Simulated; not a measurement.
# ClBi2O4Tb, LDA +U: a self-consistent calculation at fixed positions

Program: an electronic-structure code (development build), plane waves with its own PAW datasets. The cell is a known structure type with other elements put in, at an estimated volume. It was generated, and needn't be a real material.

## Input

Lengths are in Å, energies in eV and positions fractional. Keys for the starting density, mixing and convergence are left out.

```yaml
crystal:
  lattice:
    - [3.839102, 0.0, 0.0]
    - [0.0, 3.839102, 0.0]
    - [0.0, 0.0, 8.881655]
  atoms:
    - { symbol: Cl, position: [0.0, 0.0, 0.5], spin: 0.0 }
    - { symbol: Bi, position: [0.5, 0.5, 0.7197], spin: 0.0 }
    - { symbol: Bi, position: [0.5, 0.5, 0.2803], spin: 0.0 }
    - { symbol: O, position: [0.5, 0.0, 0.849], spin: 0.0 }
    - { symbol: O, position: [0.0, 0.5, 0.849], spin: 0.0 }
    - { symbol: O, position: [0.5, 0.0, 0.151], spin: 0.0 }
    - { symbol: O, position: [0.0, 0.5, 0.151], spin: 0.0 }
    - { symbol: Tb, position: [0.0, 0.0, 0.0], spin: 6.0 }
kpoints:
  mp_grid: { grid: [5, 5, 2], shift: [0.5, 0.5, 0.5] }
magnetization:
  spin_polarized: true
scf:
  occupations: { method: fermi_dirac, width: 0.0368 }
hamiltonian:
  pseudopotentials: { kind: paw }
  xc: lda
  hubbard:
    projectors: all-electron-ortho-atomic
    sites: [{ species: Tb, l: f, u_eff: 6.0 }]
    double_counting: amf
basis:
  ecutwfc: 420
```

## Result

- Free energy: -37181.8499 eV per cell, -4647.7312 eV per atom (its zero depends on the PAW datasets)
- Energy extrapolated to zero smearing: -37181.8499 eV per cell
- Valence electrons: 80
- k-points at the start of the run: 25 (the crystal's symmetry wasn't imposed)
- Spin: collinear, with every site's spin moment under 0.01 μB

Electrons near each atom are the smooth valence density's integral over a sphere (radii in Å: Cl 1.28, Bi 1.40, O 0.95, Tb 1.40). The spheres may overlap, only waves up to 11 Å⁻¹ are summed, and the values aren't ionic charges.

| Atom | Electrons |
|---|---|
| Cl 1 | 6.15 |
| Bi 2 | 12.76 |
| Bi 3 | 12.76 |
| O 4 | 5.68 |
| O 5 | 5.68 |
| O 6 | 5.68 |
| O 7 | 5.68 |
| Tb 8 | 16.90 |

Eigenvalues of the Hubbard occupation matrices (spin up; spin down):

- Tb 8 4f: 0.01 0.01 0.02 1.00 1.00 1.00 1.00; 0.01 0.01 0.03 1.00 1.00 1.00 1.00

Long-wave Fourier components of the smooth valence density, as its integral over the cell times exp(-iG·r), in electrons:

| h k l | d, Å | Re | Im |
|---|---|---|---|
| 0 0 1 | 8.882 | 19.6 | 0.00 |
| 0 0 2 | 4.441 | -6.94 | 0.00 |
| 0 1 0 | 3.839 | -1.12 | 0.00 |
| 1 0 0 | 3.839 | -1.12 | 0.00 |
| 0 1 1 | 3.524 | 12.2 | 0.00 |
| 0 1 -1 | 3.524 | 12.2 | 0.00 |
| 1 0 1 | 3.524 | 12.2 | 0.00 |
| 1 0 -1 | 3.524 | 12.2 | 0.00 |
| 0 0 3 | 2.961 | -0.72 | 0.00 |
| 0 1 2 | 2.904 | 28.6 | 0.00 |
| 0 1 -2 | 2.904 | 28.6 | 0.00 |
| 1 0 2 | 2.904 | 28.6 | 0.00 |
| 1 0 -2 | 2.904 | 28.6 | 0.00 |
| 1 1 0 | 2.715 | 10.8 | 0.00 |

A later search on this cell and these settings reached a lower state, so the state above isn't the ground state. An open f shell has many self-consistent states, and a run often ends in a higher one.
